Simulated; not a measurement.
# As2Li2O6, a composed functional: a self-consistent calculation at fixed positions

Program: an electronic-structure code (development build), plane waves with its own PAW datasets. The cell is strained, with displaced atoms. It was generated, and needn't be a real material.

## Input

Lengths are in Å, energies in eV and positions fractional. Keys for the starting density, mixing and convergence are left out.

```yaml
crystal:
  lattice:
    - [2.357202, 4.068012, -0.01746]
    - [-2.334095, 4.054671, -0.009704]
    - [-0.015343, -2.723012, 4.629974]
  atoms:
    - { symbol: As, position: [0.323872, 0.341542, 0.004771] }
    - { symbol: As, position: [0.674592, 0.650665, 0.983327] }
    - { symbol: Li, position: [0.122029, 0.13149, 0.407895] }
    - { symbol: Li, position: [0.878387, 0.852733, 0.573127] }
    - { symbol: O, position: [0.277836, 0.561666, 0.788853] }
    - { symbol: O, position: [0.920677, 0.296777, 0.766711] }
    - { symbol: O, position: [0.530858, 0.947908, 0.766009] }
    - { symbol: O, position: [0.721172, 0.420432, 0.217216] }
    - { symbol: O, position: [0.080519, 0.69319, 0.210737] }
    - { symbol: O, position: [0.444644, 0.070366, 0.210117] }
kpoints:
  mp_grid: { grid: [5, 5, 4], shift: [0.0, 0.0, 0.0] }
magnetization:
  spin_polarized: false
scf:
  occupations: { method: tetrahedron }
  lower_state_search: "off"
hamiltonian:
  pseudopotentials: { kind: paw }
  xc: { exchange: rpbe, correlation: pbe }
basis:
  ecutwfc: 420
```

## Result

- Free energy: -13548.9434 eV per cell, -1354.8943 eV per atom (its zero depends on the PAW datasets)
- Valence electrons: 72
- k-points at the start of the run: 51
- Spin: not polarised

Electrons near each atom are the smooth valence density's integral over a sphere (radii in Å: As 1.40, Li 1.40, O 0.95). The spheres may overlap, only waves up to 11 Å⁻¹ are summed, and the values aren't ionic charges.

| Atom | Electrons |
|---|---|
| As 1 | 17.32 |
| As 2 | 16.42 |
| Li 3 | 3.75 |
| Li 4 | 3.52 |
| O 5 | 5.91 |
| O 6 | 5.93 |
| O 7 | 5.85 |
| O 8 | 5.85 |
| O 9 | 5.97 |
| O 10 | 5.88 |

Long-wave Fourier components of the smooth valence density, as the integral over the cell of the density times exp(-iG·r), in electrons:

| h k l | d, Å | Re | Im |
|---|---|---|---|
| 0 0 1 | 4.621 | 26.2 | 0.90 |
| 1 1 -1 | 3.904 | -12.8 | 1.40 |
| 1 0 0 | 3.901 | -9.77 | -0.84 |
| 0 1 0 | 3.889 | -12.9 | -1.36 |
| 1 0 -1 | 3.521 | -12.2 | -0.33 |
| 0 1 -1 | 3.499 | -13.8 | -0.01 |
| 1 1 0 | 3.494 | -12.8 | -0.14 |
| 1 1 -2 | 2.645 | -12.1 | 0.08 |
| 0 1 1 | 2.633 | -14.0 | -0.53 |
| 1 0 1 | 2.631 | -11.1 | -1.43 |
| 2 1 -1 | 2.351 | 10.9 | -0.19 |
| 1 -1 0 | 2.346 | 6.34 | -0.99 |
| 1 2 -1 | 2.339 | 10.0 | 0.25 |
| 0 0 2 | 2.310 | -2.20 | -0.32 |

This state isn't known to be the ground state.
